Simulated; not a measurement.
# Ru2Mo2, PBEsol: a self-consistent calculation at fixed positions

Program: an electronic-structure code (development build), plane waves with its own PAW datasets. The cell is a known structure type with other elements put in, at an estimated volume. It was generated, and needn't be a real material.

## Input

Lengths are in Å, energies in eV and positions fractional. Keys for the starting density, mixing and convergence are left out.

```yaml
crystal:
  lattice:
    - [4.0449026, 0.0, 0.0]
    - [0.0, 4.0449026, 0.0]
    - [0.0, 0.0, 3.77021612]
  atoms:
    - { symbol: Ru, position: [0.5, 0.5, 0.0] }
    - { symbol: Ru, position: [0.0, 0.0, 0.0] }
    - { symbol: Mo, position: [0.0, 0.5, 0.5] }
    - { symbol: Mo, position: [0.5, 0.0, 0.5] }
kpoints:
  mp_grid: { grid: [5, 5, 5], shift: [0.5, 0.5, 0.0] }
magnetization:
  spin_polarized: false
scf:
  occupations: { method: fermi_dirac }
  lower_state_search: "off"
hamiltonian:
  pseudopotentials: { kind: paw }
  xc: pbesol
basis:
  ecutwfc: 420
```

## Result

- Free energy: -21427.4394 eV per cell, -5356.8598 eV per atom (its zero depends on the PAW datasets)
- Energy extrapolated to zero smearing: -21427.3590 eV per cell
- Valence electrons: 60
- k-points at the start of the run: 18
- Spin: not polarised

Electrons near each atom are the smooth valence density's integral over a sphere (radii in Å: Ru 1.40, Mo 1.40). The spheres may overlap, only waves up to 11 Å⁻¹ are summed, and the values aren't ionic charges.

| Atom | Electrons |
|---|---|
| Ru 1 | 15.27 |
| Ru 2 | 15.27 |
| Mo 3 | 12.70 |
| Mo 4 | 12.70 |

Long-wave Fourier components of the smooth valence density, as its integral over the cell times exp(-iG·r), in electrons:

| h k l | d, Å | Re | Im |
|---|---|---|---|
| 0 0 1 | 3.770 | 4.14 | 0.00 |
| 1 1 0 | 2.860 | 3.87 | 0.00 |
| 1 -1 0 | 2.860 | 3.87 | 0.00 |
| 1 1 1 | 2.279 | 24.7 | 0.00 |
| 1 1 -1 | 2.279 | 24.7 | 0.00 |
| 1 -1 1 | 2.279 | 24.7 | 0.00 |
| 1 -1 -1 | 2.279 | 24.7 | 0.00 |
| 0 2 0 | 2.022 | 20.4 | 0.00 |
| 2 0 0 | 2.022 | 20.4 | 0.00 |
| 0 0 2 | 1.885 | 18.0 | 0.00 |
| 0 2 1 | 1.782 | 2.42 | 0.00 |
| 0 2 -1 | 1.782 | 2.42 | 0.00 |
| 2 0 1 | 1.782 | 2.42 | 0.00 |
| 2 0 -1 | 1.782 | 2.42 | 0.00 |

This state isn't known to be the ground state.
